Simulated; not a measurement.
# Mn2Se4Cs4, r2SCAN: a self-consistent calculation at fixed positions

Program: an electronic-structure code (development build), plane waves with its own PAW datasets. The cell is strained, with displaced atoms. It was generated, and needn't be a real material.

## Input

Lengths are in Å, energies in eV and positions fractional. Keys for the starting density, mixing and convergence are left out.

```yaml
crystal:
  lattice:
    - [-0.024783, 0.048893, 6.733701]
    - [7.681235, -0.135925, -0.028139]
    - [3.724741, 7.006356, -3.328534]
  atoms:
    - { symbol: Mn, position: [0.250958, 0.00199, 0.983202] }
    - { symbol: Mn, position: [0.754101, 0.99406, 0.002566] }
    - { symbol: Se, position: [0.911835, 0.280773, 0.796119] }
    - { symbol: Se, position: [0.082198, 0.717257, 0.197606] }
    - { symbol: Se, position: [0.596144, 0.088387, 0.193944] }
    - { symbol: Se, position: [0.411083, 0.934847, 0.800123] }
    - { symbol: Cs, position: [0.161726, 0.192723, 0.308636] }
    - { symbol: Cs, position: [0.863783, 0.80782, 0.702685] }
    - { symbol: Cs, position: [0.347783, 0.482668, 0.705439] }
    - { symbol: Cs, position: [0.633621, 0.509603, 0.30029] }
kpoints:
  mp_grid: { grid: [3, 3, 3], shift: [0.5, 0.5, 0.5] }
magnetization:
  spin_polarized: false
scf:
  occupations: { method: methfessel_paxton, width: 0.0395 }
  lower_state_search: "off"
hamiltonian:
  pseudopotentials: { kind: paw }
  xc: r2scan
basis:
  ecutwfc: 500
```

## Result

- Free energy: -52469.2451 eV per cell, -5246.9245 eV per atom (its zero depends on the PAW datasets)
- Energy extrapolated to zero smearing: -52469.2451 eV per cell
- Valence electrons: 130
- k-points at the start of the run: 14
- Spin: not polarised

Electrons near each atom are the smooth valence density's integral over a sphere (radii in Å: Mn 1.40, Se 1.40, Cs 1.40). The spheres may overlap, only waves up to 11 Å⁻¹ are summed, and the values aren't ionic charges.

| Atom | Electrons |
|---|---|
| Mn 1 | 14.13 |
| Mn 2 | 14.16 |
| Se 3 | 15.02 |
| Se 4 | 15.02 |
| Se 5 | 15.03 |
| Se 6 | 15.11 |
| Cs 7 | 6.69 |
| Cs 8 | 6.69 |
| Cs 9 | 6.69 |
| Cs 10 | 6.69 |

Long-wave Fourier components of the smooth valence density, as the integral over the cell of the density times exp(-iG·r), in electrons:

| h k l | d, Å | Re | Im |
|---|---|---|---|
| 0 0 1 | 7.095 | 37.8 | 1.80 |
| 0 1 0 | 6.856 | 39.0 | -1.98 |
| 0 1 1 | 6.654 | 40.3 | 2.99 |
| 1 0 0 | 6.117 | 0.63 | -0.06 |
| 1 0 -1 | 6.049 | -2.57 | 0.09 |
| 1 -1 -1 | 5.080 | 0.81 | 0.12 |
| 1 1 0 | 5.045 | -4.58 | 2.59 |
| 1 -1 0 | 4.199 | -26.6 | -2.06 |
| 1 1 -1 | 4.136 | -32.6 | 3.07 |
| 0 1 -1 | 4.093 | 26.2 | -1.83 |
| 1 1 1 | 4.087 | 29.2 | -0.03 |
| 1 -1 -2 | 4.064 | 26.9 | -0.84 |
| 0 1 2 | 3.964 | 26.9 | 3.91 |
| 1 0 1 | 3.897 | 1.95 | 1.16 |

This state isn't known to be the ground state. Spin polarisation was switched off, and a magnetic state may lie much lower.
